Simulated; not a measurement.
# Na5SCoO2, LDA: a self-consistent calculation at fixed positions

Program: an electronic-structure code (development build), plane waves with its own PAW datasets. The cell is strained, with displaced atoms. It was generated, and needn't be a real material.

## Input

Lengths are in Å, energies in eV and positions fractional. Keys for the starting density, mixing and convergence are left out.

```yaml
crystal:
  lattice:
    - [4.667543, -0.040642, -0.001038]
    - [-0.040642, 4.465823, 0.056029]
    - [-0.001819, 0.098167, 8.101582]
  atoms:
    - { symbol: Na, position: [0.989036, 0.007003, 0.502505] }
    - { symbol: S, position: [0.502508, 0.483085, 0.496312] }
    - { symbol: Na, position: [0.000524, 0.4967, 0.248724] }
    - { symbol: Na, position: [0.50831, 0.017794, 0.252431] }
    - { symbol: Na, position: [0.989617, 0.49612, 0.748333] }
    - { symbol: Na, position: [0.484208, 0.005034, 0.749517] }
    - { symbol: Co, position: [0.008601, 0.017864, 0.002926] }
    - { symbol: O, position: [0.982606, 0.014089, 0.217713] }
    - { symbol: O, position: [0.981224, 0.997871, 0.76963] }
kpoints:
  mp_grid: { grid: [4, 4, 3], shift: [0.0, 0.0, 0.5] }
magnetization:
  spin_polarized: false
scf:
  occupations: { method: gaussian, width: 0.0528 }
hamiltonian:
  pseudopotentials: { kind: paw }
  xc: lda
basis:
  ecutwfc: 420
```

## Result

- Free energy: -14379.2068 eV per cell, -1597.6896 eV per atom (its zero depends on the PAW datasets)
- Energy extrapolated to zero smearing: -14379.1809 eV per cell
- Valence electrons: 80
- k-points at the start of the run: 26
- Spin: not polarised

Electrons near each atom are the smooth valence density's integral over a sphere (radii in Å: Na 1.40, S 1.32, Co 1.39, O 0.95). The spheres may overlap, only waves up to 11 Å⁻¹ are summed, and the values aren't ionic charges.

| Atom | Electrons |
|---|---|
| Na 1 | 8.43 |
| S 2 | 5.19 |
| Na 3 | 8.44 |
| Na 4 | 8.39 |
| Na 5 | 8.44 |
| Na 6 | 8.37 |
| Co 7 | 17.11 |
| O 8 | 5.65 |
| O 9 | 5.60 |

Long-wave Fourier components of the smooth valence density, as its integral over the cell times exp(-iG·r), in electrons:

| h k l | d, Å | Re | Im |
|---|---|---|---|
| 0 0 1 | 8.100 | 3.95 | -0.19 |
| 1 0 0 | 4.667 | 28.9 | 1.15 |
| 0 1 0 | 4.464 | 28.6 | -4.30 |
| 0 0 2 | 4.050 | -13.8 | -1.46 |
| 1 0 -1 | 4.044 | 12.1 | -1.24 |
| 1 0 1 | 4.044 | 13.2 | -1.12 |
| 0 1 1 | 3.951 | 11.0 | -0.80 |
| 0 1 -1 | 3.870 | 13.1 | -1.02 |
| 1 -1 0 | 3.255 | 4.77 | 1.17 |
| 1 1 0 | 3.198 | 4.62 | -1.06 |
| 1 0 -2 | 3.059 | 7.87 | 0.62 |
| 1 0 2 | 3.059 | 7.97 | -3.20 |
| 1 -1 -1 | 3.039 | 3.45 | 0.57 |
| 0 1 2 | 3.037 | 7.74 | -1.52 |

This state isn't known to be the ground state.
